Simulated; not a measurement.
# S2Au3Cs, PBE: a self-consistent calculation at fixed positions

Program: an electronic-structure code (development build), plane waves with its own PAW datasets. The cell is a known structure type with other elements put in, at an estimated volume. It was generated, and needn't be a real material.

## Input

Lengths are in Å, energies in eV and positions fractional. Keys for the starting density, mixing and convergence are left out.

```yaml
crystal:
  lattice:
    - [6.23516, 0.0, 0.0]
    - [-3.11758, 5.399811, 0.0]
    - [0.0, 0.0, 5.167013]
  atoms:
    - { symbol: S, position: [0.6667, 0.3333, 0.3121] }
    - { symbol: S, position: [0.3333, 0.6667, 0.6879] }
    - { symbol: Au, position: [0.5, 0.0, 0.0] }
    - { symbol: Au, position: [0.0, 0.5, 0.0] }
    - { symbol: Au, position: [0.5, 0.5, 0.0] }
    - { symbol: Cs, position: [0.0, 0.0, 0.5] }
kpoints:
  mp_grid: { grid: [4, 4, 4], shift: [0.0, 0.0, 0.0] }
magnetization:
  spin_polarized: false
scf:
  occupations: { method: tetrahedron }
  lower_state_search: "off"
hamiltonian:
  pseudopotentials: { kind: paw }
  xc: pbe
basis:
  ecutwfc: 420
```

## Result

- Free energy: -46925.7257 eV per cell, -7820.9543 eV per atom (its zero depends on the PAW datasets)
- Valence electrons: 78
- k-points at the start of the run: 24
- Spin: not polarised

Electrons near each atom are the smooth valence density's integral over a sphere (radii in Å: S 1.32, Au 1.40, Cs 1.40). The spheres may overlap, only waves up to 11 Å⁻¹ are summed, and the values aren't ionic charges.

| Atom | Electrons |
|---|---|
| S 1 | 5.36 |
| S 2 | 5.36 |
| Au 3 | 17.83 |
| Au 4 | 17.83 |
| Au 5 | 17.83 |
| Cs 6 | 6.68 |

Long-wave Fourier components of the smooth valence density, as the integral over the cell of the density times exp(-iG·r), in electrons:

| h k l | d, Å | Re | Im |
|---|---|---|---|
| 0 1 0 | 5.400 | -14.8 | 0.00 |
| 1 0 0 | 5.400 | -14.8 | 0.00 |
| 1 -1 0 | 5.400 | -14.8 | 0.00 |
| 0 0 1 | 5.167 | 38.4 | 0.00 |
| 0 1 1 | 3.733 | -22.2 | 0.00 |
| 0 1 -1 | 3.733 | -11.1 | 0.00 |
| 1 0 1 | 3.733 | -11.1 | 0.00 |
| 1 0 -1 | 3.733 | -22.2 | 0.00 |
| 1 -1 1 | 3.733 | -22.2 | 0.00 |
| 1 -1 -1 | 3.733 | -11.1 | 0.00 |
| 1 1 0 | 3.118 | -3.47 | 0.00 |
| 1 -2 0 | 3.118 | -3.47 | 0.00 |
| 2 -1 0 | 3.118 | -3.47 | 0.00 |
| 0 2 0 | 2.700 | 32.0 | 0.00 |

This state isn't known to be the ground state.
